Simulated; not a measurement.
# O24Ti8Hg8, PBE: a self-consistent calculation at fixed positions

Program: an electronic-structure code (development build), plane waves with its own PAW datasets. The cell is a slab in vacuum. It was generated, and needn't be a real material.

## Input

Lengths are in Å, energies in eV and positions fractional. Keys for the starting density, mixing and convergence are left out.

```yaml
crystal:
  lattice:
    - [5.516629, 0.0, 0.0]
    - [2.493432, 4.625015, 0.0]
    - [0.0, 0.0, 34.08948964]
  atoms:
    - { symbol: O, position: [0.566253, 0.693129, 0.28497897] }
    - { symbol: O, position: [0.275235, 0.336552, 0.41402584] }
    - { symbol: O, position: [0.957036, 0.983408, 0.54683109] }
    - { symbol: O, position: [0.611613, 0.657496, 0.68024562] }
    - { symbol: O, position: [0.152902, 0.52401, 0.28014174] }
    - { symbol: O, position: [0.820152, 0.211553, 0.41494335] }
    - { symbol: O, position: [0.506084, 0.88249, 0.54779908] }
    - { symbol: O, position: [0.220668, 0.522244, 0.68496928] }
    - { symbol: O, position: [0.72894, 0.119161, 0.27754872] }
    - { symbol: O, position: [0.434946, 0.752401, 0.41453957] }
    - { symbol: O, position: [0.089951, 0.449257, 0.54785676] }
    - { symbol: O, position: [0.783893, 0.126819, 0.68550735] }
    - { symbol: O, position: [0.497282, 0.045697, 0.34840012] }
    - { symbol: O, position: [0.195525, 0.663756, 0.48214182] }
    - { symbol: O, position: [0.856707, 0.341578, 0.6137114] }
    - { symbol: O, position: [0.54568, 0.03708, 0.74428686] }
    - { symbol: O, position: [0.084616, 0.854732, 0.34801437] }
    - { symbol: O, position: [0.759384, 0.542523, 0.48213551] }
    - { symbol: O, position: [0.4323, 0.200001, 0.6172724] }
    - { symbol: O, position: [0.132505, 0.844685, 0.75065629] }
    - { symbol: O, position: [0.873927, 0.486313, 0.34643711] }
    - { symbol: O, position: [0.58633, 0.126442, 0.48174255] }
    - { symbol: O, position: [0.289998, 0.752971, 0.61610884] }
    - { symbol: O, position: [0.952714, 0.419457, 0.74628052] }
    - { symbol: Ti, position: [0.801713, 0.786465, 0.31764536] }
    - { symbol: Ti, position: [0.518026, 0.438305, 0.44600905] }
    - { symbol: Ti, position: [0.193192, 0.109165, 0.58349471] }
    - { symbol: Ti, position: [0.882717, 0.757948, 0.71648383] }
    - { symbol: Ti, position: [0.454662, 0.447259, 0.24934372] }
    - { symbol: Ti, position: [0.164067, 0.110145, 0.38249416] }
    - { symbol: Ti, position: [0.854593, 0.779126, 0.51531925] }
    - { symbol: Ti, position: [0.532382, 0.418834, 0.64627325] }
    - { symbol: Hg, position: [0.149058, 0.115737, 0.28261127] }
    - { symbol: Hg, position: [0.814171, 0.802955, 0.41574099] }
    - { symbol: Hg, position: [0.540885, 0.418991, 0.54896354] }
    - { symbol: Hg, position: [0.215015, 0.120244, 0.68119197] }
    - { symbol: Hg, position: [0.511302, 0.441911, 0.34732759] }
    - { symbol: Hg, position: [0.165137, 0.108342, 0.48174074] }
    - { symbol: Hg, position: [0.857642, 0.782586, 0.61292277] }
    - { symbol: Hg, position: [0.557195, 0.410345, 0.74580283] }
kpoints:
  mp_grid: { grid: [4, 4, 1], shift: [0.0, 0.5, 0.0] }
magnetization:
  spin_polarized: false
scf:
  occupations: { method: fermi_dirac, width: 0.0508 }
  lower_state_search: "off"
hamiltonian:
  pseudopotentials: { kind: paw }
  xc: pbe
efield:
  axis: 3
  dipole_correction: true
basis:
  ecutwfc: 420
```

## Result

- Free energy: -144125.1054 eV per cell, -3603.1276 eV per atom (its zero depends on the PAW datasets)
- Energy extrapolated to zero smearing: -144125.0306 eV per cell
- Valence electrons: 400
- k-points at the start of the run: 8
- Spin: not polarised

Electrons near each atom are the smooth valence density's integral over a sphere (radii in Å: O 0.95, Ti 1.40, Hg 1.40). The spheres may overlap, only waves up to 11 Å⁻¹ are summed, and the values aren't ionic charges.

| Atom | Electrons |
|---|---|
| O 1 | 5.64 |
| O 2 | 5.67 |
| O 3 | 5.72 |
| O 4 | 5.63 |
| O 5 | 5.67 |
| O 6 | 5.73 |
| O 7 | 5.64 |
| O 8 | 5.68 |
| O 9 | 5.62 |
| O 10 | 5.72 |
| O 11 | 5.66 |
| O 12 | 5.63 |
| O 13 | 5.72 |
| O 14 | 5.64 |
| O 15 | 5.68 |
| O 16 | 5.55 |
| O 17 | 5.65 |
| O 18 | 5.67 |
| O 19 | 5.76 |
| O 20 | 5.39 |
| O 21 | 5.77 |
| O 22 | 5.67 |
| O 23 | 5.67 |
| O 24 | 5.49 |
| Ti 25 | 12.15 |
| Ti 26 | 12.18 |
| Ti 27 | 11.59 |
| Ti 28 | 11.60 |
| Ti 29 | 11.27 |
| Ti 30 | 11.43 |
| Ti 31 | 12.06 |
| Ti 32 | 12.29 |
| Hg 33 | 18.56 |
| Hg 34 | 18.47 |
| Hg 35 | 18.37 |
| Hg 36 | 18.47 |
| Hg 37 | 18.60 |
| Hg 38 | 18.42 |
| Hg 39 | 18.40 |
| Hg 40 | 18.56 |

Long-wave Fourier components of the smooth valence density, as its integral over the cell times exp(-iG·r), in electrons:

| h k l | d, Å | Re | Im |
|---|---|---|---|
| 0 0 1 | 34.090 | -238 | 10.4 |
| 0 0 2 | 17.045 | -24.6 | 2.09 |
| 0 0 3 | 11.363 | 76.2 | -10.5 |
| 0 0 4 | 8.522 | 23.4 | -4.74 |
| 0 0 5 | 6.818 | -41.5 | 12.0 |
| 0 0 6 | 5.682 | -24.0 | 5.56 |
| 0 0 7 | 4.870 | 28.9 | -12.2 |
| 1 0 0 | 4.856 | -15.3 | 4.44 |
| 1 0 1 | 4.807 | -4.29 | -4.46 |
| 1 0 -1 | 4.807 | 9.77 | -5.60 |
| 1 0 2 | 4.670 | 5.73 | 1.37 |
| 1 0 -2 | 4.670 | 16.0 | 7.87 |
| 0 1 0 | 4.625 | -8.26 | -15.9 |
| 1 1 0 | 4.618 | 13.3 | 5.54 |

This state isn't known to be the ground state.
